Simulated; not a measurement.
# Mn2W2F8, a composed functional: a self-consistent calculation at fixed positions

Program: an electronic-structure code (development build), plane waves with its own PAW datasets. The cell is a known structure type with other elements put in, then strained and with its atoms displaced. It was generated, and needn't be a real material.

## Input

Lengths are in Å, energies in eV and positions fractional. Keys for the starting density, mixing and convergence are left out.

```yaml
crystal:
  lattice:
    - [5.050903, -0.000954, 0.006968]
    - [-0.001138, 6.070471, 0.004433]
    - [-0.096806, 0.003864, 5.246415]
  atoms:
    - { symbol: Mn, position: [0.49975, 0.727887, 0.24028] }
    - { symbol: Mn, position: [0.498275, 0.320186, 0.752692] }
    - { symbol: W, position: [0.983348, 0.212499, 0.246952] }
    - { symbol: W, position: [0.021044, 0.820543, 0.744568] }
    - { symbol: F, position: [0.2558, 0.06611, 0.992118] }
    - { symbol: F, position: [0.754961, 0.11513, 0.517951] }
    - { symbol: F, position: [0.797385, 0.923965, 0.042463] }
    - { symbol: F, position: [0.197873, 0.90166, 0.489677] }
    - { symbol: F, position: [0.243926, 0.384321, 0.372081] }
    - { symbol: F, position: [0.735358, 0.3312, 0.090879] }
    - { symbol: F, position: [0.772657, 0.637973, 0.55469] }
    - { symbol: F, position: [0.261763, 0.619822, 0.944926] }
kpoints:
  mp_grid: { grid: [4, 3, 4], shift: [0.5, 0.5, 0.0] }
magnetization:
  spin_polarized: false
scf:
  occupations: { method: fermi_dirac }
  lower_state_search: "off"
hamiltonian:
  pseudopotentials: { kind: paw }
  xc: { exchange: r2scan, correlation: pbesol }
basis:
  ecutwfc: 500
```

## Result

- Free energy: -35110.7706 eV per cell, -2925.8975 eV per atom (its zero depends on the PAW datasets)
- Energy extrapolated to zero smearing: -35110.6217 eV per cell
- Valence electrons: 114
- k-points at the start of the run: 24
- Spin: not polarised

Electrons near each atom are the smooth valence density's integral over a sphere (radii in Å: Mn 1.40, W 1.40, F 0.96). The spheres may overlap, only waves up to 11 Å⁻¹ are summed, and the values aren't ionic charges.

| Atom | Electrons |
|---|---|
| Mn 1 | 14.09 |
| Mn 2 | 13.98 |
| W 3 | 13.85 |
| W 4 | 13.35 |
| F 5 | 6.76 |
| F 6 | 6.80 |
| F 7 | 6.79 |
| F 8 | 6.96 |
| F 9 | 6.87 |
| F 10 | 7.03 |
| F 11 | 6.79 |
| F 12 | 6.79 |

Long-wave Fourier components of the smooth valence density, as its integral over the cell times exp(-iG·r), in electrons:

| h k l | d, Å | Re | Im |
|---|---|---|---|
| 0 1 0 | 6.071 | 5.04 | -0.38 |
| 0 0 1 | 5.247 | 1.63 | -4.66 |
| 1 0 0 | 5.050 | -0.46 | -0.46 |
| 0 1 1 | 3.972 | -0.65 | -1.79 |
| 0 1 -1 | 3.967 | 3.33 | -0.71 |
| 1 -1 0 | 3.883 | 10.7 | 0.68 |
| 1 1 0 | 3.882 | 20.5 | 2.26 |
| 1 0 -1 | 3.670 | -5.44 | -2.53 |
| 1 0 1 | 3.608 | -1.61 | -3.12 |
| 1 -1 -1 | 3.142 | -39.1 | -0.32 |
| 1 1 -1 | 3.139 | 35.4 | -4.44 |
| 1 1 1 | 3.102 | -27.5 | 5.00 |
| 1 -1 1 | 3.100 | 34.6 | 6.22 |
| 0 2 0 | 3.035 | -21.4 | 6.91 |

This state isn't known to be the ground state.
